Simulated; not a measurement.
# Re2Cu4, PBEsol with spin-orbit coupling: a self-consistent calculation at fixed positions

Program: an electronic-structure code (development build), plane waves with its own PAW datasets. The cell is a known structure type with other elements put in, at an estimated volume. It was generated, and needn't be a real material.

## Input

Lengths are in Å, energies in eV and positions fractional. Keys for the starting density, mixing and convergence are left out.

```yaml
crystal:
  lattice:
    - [0.0, 3.450036, 3.450036]
    - [3.450036, 0.0, 3.450036]
    - [3.450036, 3.450036, 0.0]
  atoms:
    - { symbol: Re, position: [0.375, 0.375, 0.375] }
    - { symbol: Re, position: [0.625, 0.625, 0.625] }
    - { symbol: Cu, position: [0.0, 0.0, 0.0] }
    - { symbol: Cu, position: [0.5, 0.0, 0.0] }
    - { symbol: Cu, position: [0.0, 0.0, 0.5] }
    - { symbol: Cu, position: [0.0, 0.5, 0.0] }
kpoints:
  mp_grid: { grid: [5, 5, 5], shift: [0.0, 0.0, 0.0] }
magnetization:
  noncollinear: true
  spin_orbit: true
scf:
  occupations: { method: fermi_dirac }
hamiltonian:
  pseudopotentials: { kind: paw_fr }
  xc: pbesol
basis:
  ecutwfc: 420
```

## Result

- Free energy: -47881.5400 eV per cell, -7980.2567 eV per atom (its zero depends on the PAW datasets)
- Energy extrapolated to zero smearing: -47881.4938 eV per cell
- Valence electrons: 106
- k-points at the start of the run: 10
- Spin: spinor wavefunctions, with every site's spin moment under 0.01 μB

Electrons near each atom are the smooth valence density's integral over a sphere (radii in Å: Re 1.40, Cu 1.40). The spheres may overlap, only waves up to 11 Å⁻¹ are summed, and the values aren't ionic charges.

| Atom | Electrons |
|---|---|
| Re 1 | 13.19 |
| Re 2 | 13.19 |
| Cu 3 | 19.01 |
| Cu 4 | 19.01 |
| Cu 5 | 19.01 |
| Cu 6 | 19.01 |

Long-wave Fourier components of the smooth valence density, as its integral over the cell times exp(-iG·r), in electrons:

| h k l | d, Å | Re | Im |
|---|---|---|---|
| 0 0 1 | 3.984 | 17.6 | 0.00 |
| 0 1 0 | 3.984 | 17.6 | 0.00 |
| 1 0 0 | 3.984 | 17.6 | 0.00 |
| 1 1 1 | 3.984 | -17.6 | 0.00 |
| 0 1 -1 | 2.439 | 12.5 | 0.00 |
| 1 0 -1 | 2.439 | 12.5 | 0.00 |
| 1 1 2 | 2.439 | -12.5 | 0.00 |
| 1 2 1 | 2.439 | -12.5 | 0.00 |
| 1 -1 0 | 2.439 | 12.5 | 0.00 |
| 2 1 1 | 2.439 | -12.5 | 0.00 |
| 0 1 2 | 2.080 | 30.1 | 0.00 |
| 0 2 1 | 2.080 | 30.1 | 0.00 |
| 1 0 2 | 2.080 | 30.1 | 0.00 |
| 1 1 -1 | 2.080 | -30.1 | 0.00 |

This state isn't known to be the ground state.
